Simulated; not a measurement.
# Cu2ZnSnS4, r2SCAN +U: a self-consistent calculation at fixed positions

Program: an electronic-structure code (development build), plane waves with its own PAW datasets. The cell is strained, with displaced atoms. It was generated, and needn't be a real material.

## Input

Lengths are in Å, energies in eV and positions fractional. Keys for the starting density, mixing and convergence are left out.

```yaml
crystal:
  lattice:
    - [-0.042951, 5.274826, -0.008058]
    - [5.36123, -0.042951, -0.04956]
    - [2.708614, 2.623981, -5.281265]
  atoms:
    - { symbol: Cu, position: [0.003217, 0.056792, 0.994968] }
    - { symbol: Cu, position: [0.701833, 0.187199, 0.55322] }
    - { symbol: Zn, position: [0.277838, 0.776603, 0.481049] }
    - { symbol: Sn, position: [0.510876, 0.529475, 0.980033] }
    - { symbol: S, position: [0.378538, 0.917248, 0.757263] }
    - { symbol: S, position: [0.104758, 0.13853, 0.274765] }
    - { symbol: S, position: [0.894858, 0.335221, 0.762184] }
    - { symbol: S, position: [0.691854, 0.68913, 0.18882] }
kpoints:
  mp_grid: { grid: [4, 4, 4], shift: [0.0, 0.0, 0.5] }
magnetization:
  spin_polarized: false
scf:
  occupations: { method: fermi_dirac }
hamiltonian:
  pseudopotentials: { kind: paw }
  xc: r2scan
  hubbard:
    projectors: all-electron-ortho-atomic
    sites: [{ species: Cu, l: d, u_eff: 3.69 }]
basis:
  ecutwfc: 500
```

## Result

- Free energy: -26250.7837 eV per cell, -3281.3480 eV per atom (its zero depends on the PAW datasets)
- Energy extrapolated to zero smearing: -26250.7835 eV per cell
- Valence electrons: 88
- k-points at the start of the run: 32
- Spin: not polarised

Electrons near each atom are the smooth valence density's integral over a sphere (radii in Å: Cu 1.40, Zn 1.40, Sn 1.40, S 1.32). The spheres may overlap, only waves up to 11 Å⁻¹ are summed, and the values aren't ionic charges.

| Atom | Electrons |
|---|---|
| Cu 1 | 19.57 |
| Cu 2 | 19.38 |
| Zn 3 | 11.28 |
| Sn 4 | 12.49 |
| S 5 | 6.23 |
| S 6 | 5.54 |
| S 7 | 5.81 |
| S 8 | 5.60 |

Eigenvalues of the Hubbard occupation matrices (for one spin):

- Cu 1 3d: 0.97 0.97 0.98 0.98 0.99
- Cu 2 3d: 0.96 0.97 0.98 0.99 0.99

Long-wave Fourier components of the smooth valence density, as its integral over the cell times exp(-iG·r), in electrons:

| h k l | d, Å | Re | Im |
|---|---|---|---|
| 0 0 1 | 5.252 | 3.36 | 6.72 |
| 0 1 1 | 4.811 | 4.75 | 4.17 |
| 0 1 0 | 4.739 | 16.1 | -10.4 |
| 1 0 1 | 4.720 | 6.67 | -6.82 |
| 1 0 0 | 4.707 | 1.54 | 7.63 |
| 1 -1 0 | 3.790 | -0.53 | 9.06 |
| 1 1 1 | 3.729 | 0.50 | -9.26 |
| 1 -1 -1 | 3.089 | 45.4 | 17.5 |
| 1 1 2 | 3.063 | 47.4 | 5.69 |
| 1 -1 1 | 3.058 | 44.0 | -8.34 |
| 1 1 0 | 3.019 | 38.3 | -10.6 |
| 0 1 2 | 2.957 | 2.10 | -8.17 |
| 1 0 2 | 2.921 | 13.0 | 5.76 |
| 1 0 -1 | 2.913 | 16.3 | -0.74 |

This state isn't known to be the ground state.
